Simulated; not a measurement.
# W, r2SCAN: a self-consistent calculation at fixed positions

Program: an electronic-structure code (development build), plane waves with its own PAW datasets. The cell matches entry 9006499 of the Crystallography Open Database, at 1.008 times its volume per atom.

## Input

Lengths are in Å, energies in eV and positions fractional. Keys for the starting density, mixing and convergence are left out.

```yaml
crystal:
  lattice:
    - [-1.60176811, 1.60176811, 1.60176811]
    - [1.60176811, -1.60176811, 1.60176811]
    - [1.60176811, 1.60176811, -1.60176811]
  atoms:
    - { symbol: W, position: [0.0, 0.0, 0.0] }
kpoints:
  mp_grid: { grid: [8, 8, 8], shift: [0.0, 0.0, 0.0] }
magnetization:
  spin_polarized: false
scf:
  occupations: { method: fermi_dirac }
  lower_state_search: "off"
hamiltonian:
  pseudopotentials: { kind: paw }
  xc: r2scan
basis:
  ecutwfc: 500
```

## Result

- Free energy: -10397.2895 eV per cell, -10397.2895 eV per atom (its zero depends on the PAW datasets)
- Energy extrapolated to zero smearing: -10397.2866 eV per cell
- Valence electrons: 14
- k-points at the start of the run: 29
- Spin: not polarised

Electrons near each atom are the smooth valence density's integral over a sphere (radii in Å: W 1.40). The spheres may overlap, only waves up to 11 Å⁻¹ are summed, and the values aren't ionic charges.

| Atom | Electrons |
|---|---|
| W 1 | 12.57 |

Long-wave Fourier components of the smooth valence density, as its integral over the cell times exp(-iG·r), in electrons:

| h k l | d, Å | Re | Im |
|---|---|---|---|
| 0 1 -1 | 2.265 | 4.88 | 0.00 |
| 1 0 0 | 2.265 | 4.88 | 0.00 |
| 0 0 1 | 2.265 | 4.88 | 0.00 |
| 0 1 0 | 2.265 | 4.88 | 0.00 |
| 1 0 -1 | 2.265 | 4.88 | 0.00 |
| 1 -1 0 | 2.265 | 4.88 | 0.00 |
| 1 1 -1 | 1.602 | 2.21 | 0.00 |
| 1 -1 1 | 1.602 | 2.21 | 0.00 |
| 1 -1 -1 | 1.602 | 2.21 | 0.00 |
| 1 0 1 | 1.308 | 1.08 | 0.00 |
| 1 1 0 | 1.308 | 1.08 | 0.00 |
| 1 1 -2 | 1.308 | 1.08 | 0.00 |
| 0 1 1 | 1.308 | 1.08 | 0.00 |
| 0 1 -2 | 1.308 | 1.08 | 0.00 |

This state isn't known to be the ground state.
